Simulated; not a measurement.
# Bi4Pr2Ni2, a composed functional: a self-consistent calculation at fixed positions

Program: an electronic-structure code (development build), plane waves with its own PAW datasets. The cell is a known structure type with other elements put in, at an estimated volume. It was generated, and needn't be a real material.

## Input

Lengths are in Å, energies in eV and positions fractional. Keys for the starting density, mixing and convergence are left out.

```yaml
crystal:
  lattice:
    - [4.553577, 0.0, 0.0]
    - [0.0, 4.553577, 0.0]
    - [0.0, 0.0, 9.719343]
  atoms:
    - { symbol: Bi, position: [0.25, 0.25, 0.81824] }
    - { symbol: Bi, position: [0.75, 0.75, 0.18176] }
    - { symbol: Pr, position: [0.75, 0.75, 0.7625] }
    - { symbol: Pr, position: [0.25, 0.25, 0.2375] }
    - { symbol: Bi, position: [0.75, 0.25, 0.5] }
    - { symbol: Bi, position: [0.25, 0.75, 0.5] }
    - { symbol: Ni, position: [0.75, 0.25, 0.0] }
    - { symbol: Ni, position: [0.25, 0.75, 0.0] }
kpoints:
  mp_grid: { grid: [4, 4, 2], shift: [0.5, 0.5, 0.0] }
magnetization:
  spin_polarized: false
scf:
  occupations: { method: fermi_dirac }
  lower_state_search: "off"
hamiltonian:
  pseudopotentials: { kind: paw }
  xc: { exchange: { b88: 0.44, rpw86: 0.56 }, correlation: pbe }
basis:
  ecutwfc: 420
```

## Result

- Free energy: -75533.4684 eV per cell, -9441.6835 eV per atom (its zero depends on the PAW datasets)
- Energy extrapolated to zero smearing: -75533.0364 eV per cell
- Valence electrons: 122
- k-points at the start of the run: 6
- Spin: not polarised

Electrons near each atom are the smooth valence density's integral over a sphere (radii in Å: Bi 1.40, Pr 1.40, Ni 1.38). The spheres may overlap, only waves up to 11 Å⁻¹ are summed, and the values aren't ionic charges.

| Atom | Electrons |
|---|---|
| Bi 1 | 12.92 |
| Bi 2 | 12.92 |
| Pr 3 | 10.43 |
| Pr 4 | 10.43 |
| Bi 5 | 12.89 |
| Bi 6 | 12.89 |
| Ni 7 | 17.34 |
| Ni 8 | 17.34 |

Long-wave Fourier components of the smooth valence density, as its integral over the cell times exp(-iG·r), in electrons:

| h k l | d, Å | Re | Im |
|---|---|---|---|
| 0 0 1 | 9.719 | 20.5 | 0.00 |
| 0 0 2 | 4.860 | 22.1 | 0.00 |
| 0 1 1 | 4.123 | 3.02 | 0.00 |
| 0 1 -1 | 4.123 | -3.02 | 0.00 |
| 1 0 1 | 4.123 | 3.02 | 0.00 |
| 1 0 -1 | 4.123 | -3.02 | 0.00 |
| 0 1 2 | 3.323 | 11.3 | 0.00 |
| 0 1 -2 | 3.323 | -11.3 | 0.00 |
| 1 0 2 | 3.323 | 11.3 | 0.00 |
| 1 0 -2 | 3.323 | -11.3 | 0.00 |
| 0 0 3 | 3.240 | -8.13 | 0.00 |
| 1 1 0 | 3.220 | 16.0 | 0.00 |
| 1 -1 0 | 3.220 | -16.0 | 0.00 |
| 1 1 1 | 3.057 | 3.81 | 0.00 |

This state isn't known to be the ground state.
